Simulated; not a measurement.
# Ni10La2, PBE: a self-consistent calculation at fixed positions

Program: an electronic-structure code (development build), plane waves with its own PAW datasets. The cell is disordered. It was generated, and needn't be a real material.

## Input

Lengths are in Å, energies in eV and positions fractional. Keys for the starting density, mixing and convergence are left out.

```yaml
crystal:
  lattice:
    - [6.449021, 0.42168, 0.301809]
    - [-0.410873, 5.269307, 0.745794]
    - [-1.157826, -0.257908, 5.29124]
  atoms:
    - { symbol: Ni, position: [0.475142, 0.536427, 0.451555] }
    - { symbol: Ni, position: [0.738637, 0.815376, 0.147449] }
    - { symbol: Ni, position: [0.961155, 0.861875, 0.524989] }
    - { symbol: Ni, position: [0.684572, 0.205916, 0.659979] }
    - { symbol: Ni, position: [0.041306, 0.437276, 0.474418] }
    - { symbol: Ni, position: [0.320293, 0.855516, 0.645567] }
    - { symbol: Ni, position: [0.512499, 0.022063, 0.334712] }
    - { symbol: Ni, position: [0.716859, 0.386455, 0.236551] }
    - { symbol: Ni, position: [0.678474, 0.774482, 0.724939] }
    - { symbol: Ni, position: [0.918039, 0.451024, 0.869496] }
    - { symbol: La, position: [0.352655, 0.322858, 0.893207] }
    - { symbol: La, position: [0.158591, 0.799112, 0.114312] }
kpoints:
  mp_grid: { grid: [3, 4, 4], shift: [0.5, 0.5, 0.0] }
magnetization:
  spin_polarized: false
scf:
  occupations: { method: fermi_dirac }
  lower_state_search: "off"
hamiltonian:
  pseudopotentials: { kind: paw }
  xc: pbe
basis:
  ecutwfc: 420
```

## Result

- Free energy: -70894.0330 eV per cell, -5907.8361 eV per atom (its zero depends on the PAW datasets)
- Energy extrapolated to zero smearing: -70893.7338 eV per cell
- Valence electrons: 202
- k-points at the start of the run: 24
- Spin: not polarised

Electrons near each atom are the smooth valence density's integral over a sphere (radii in Å: Ni 1.38, La 1.40). The spheres may overlap, only waves up to 11 Å⁻¹ are summed, and the values aren't ionic charges.

| Atom | Electrons |
|---|---|
| Ni 1 | 17.86 |
| Ni 2 | 17.73 |
| Ni 3 | 17.69 |
| Ni 4 | 17.89 |
| Ni 5 | 17.57 |
| Ni 6 | 17.81 |
| Ni 7 | 17.95 |
| Ni 8 | 17.80 |
| Ni 9 | 17.95 |
| Ni 10 | 17.74 |
| La 11 | 8.43 |
| La 12 | 8.49 |

Long-wave Fourier components of the smooth valence density, as its integral over the cell times exp(-iG·r), in electrons:

| h k l | d, Å | Re | Im |
|---|---|---|---|
| 1 0 0 | 6.375 | -12.5 | 41.3 |
| 0 0 1 | 5.313 | -43.3 | 6.16 |
| 0 1 0 | 5.307 | -9.71 | 20.7 |
| 1 0 -1 | 4.474 | 3.14 | -1.62 |
| 1 1 0 | 4.104 | -13.5 | -2.78 |
| 1 -1 0 | 4.054 | -25.1 | -6.86 |
| 0 1 1 | 3.972 | -9.41 | -3.64 |
| 1 0 1 | 3.776 | 14.6 | 19.0 |
| 0 1 -1 | 3.570 | -0.96 | -6.88 |
| 1 -1 -1 | 3.566 | 15.3 | 1.60 |
| 1 1 -1 | 3.292 | -26.0 | -8.46 |
| 1 1 1 | 3.205 | -10.7 | -8.46 |
| 2 0 0 | 3.187 | 2.18 | -4.08 |
| 2 0 -1 | 2.966 | -25.0 | 14.4 |

This state isn't known to be the ground state.
